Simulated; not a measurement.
# CoTi, a composed functional: a self-consistent calculation at fixed positions

Program: an electronic-structure code (development build), plane waves with its own PAW datasets. The cell is a known structure type with other elements put in, then strained and with its atoms displaced. It was generated, and needn't be a real material.

## Input

Lengths are in Å, energies in eV and positions fractional. Keys for the starting density, mixing and convergence are left out.

```yaml
crystal:
  lattice:
    - [3.008451, 0.057663, 0.023326]
    - [0.057663, 2.949489, -0.02596]
    - [0.023326, -0.02596, 2.978997]
  atoms:
    - { symbol: Co, position: [0.994295, 0.006025, 0.000272], spin: 3.0 }
    - { symbol: Ti, position: [0.529274, 0.494808, 0.437511], spin: 1.0 }
kpoints:
  mp_grid: { grid: [6, 6, 6], shift: [0, 0, 0] }
magnetization:
  spin_polarized: true
scf:
  occupations: { method: fermi_dirac }
hamiltonian:
  pseudopotentials: { kind: paw }
  xc:
    exchange: pbe
    correlation: pbe
    exx: { coeff: 0.402, omega: 0.162 }
basis:
  ecutwfc: 420
```

## Result

- Free energy: -7622.9208 eV per cell, -3811.4604 eV per atom (its zero depends on the PAW datasets)
- Energy extrapolated to zero smearing: -7622.9094 eV per cell
- Valence electrons: 29
- k-points at the start of the run: 112
- Spin: collinear
- Total spin moment of the cell: about 1.0 μB

Electrons near each atom are the smooth valence density's integral over a sphere (radii in Å: Co 1.39, Ti 1.40). The spheres may overlap, only waves up to 11 Å⁻¹ are summed, and the values aren't ionic charges. The spin moments are the program's own, from other spheres that don't overlap.

| Atom | Electrons | Spin moment, μB |
|---|---|---|
| Co 1 | 17.01 | 1.89 |
| Ti 2 | 11.13 | -0.45 |

Long-wave Fourier components of the smooth valence density, as its integral over the cell times exp(-iG·r), in electrons:

| h k l | d, Å | Re | Im |
|---|---|---|---|
| 1 0 0 | 3.006 | 5.54 | 1.80 |
| 0 0 1 | 2.978 | 5.97 | -2.80 |
| 0 1 0 | 2.947 | 5.42 | -0.71 |
| 1 1 0 | 2.147 | 15.2 | -0.79 |
| 1 0 1 | 2.133 | 15.0 | 1.40 |
| 0 1 -1 | 2.114 | 14.7 | -2.13 |
| 1 0 -1 | 2.099 | 14.1 | -2.33 |
| 0 1 1 | 2.076 | 14.3 | 1.63 |
| 1 -1 0 | 2.065 | 14.5 | -0.32 |
| 1 1 -1 | 1.743 | 5.01 | 2.03 |
| 1 1 1 | 1.740 | 4.55 | -0.97 |
| 1 -1 1 | 1.716 | 4.44 | -0.07 |
| 1 -1 -1 | 1.679 | 5.00 | 2.69 |
| 2 0 0 | 1.503 | 9.80 | -0.56 |

This state isn't known to be the ground state.
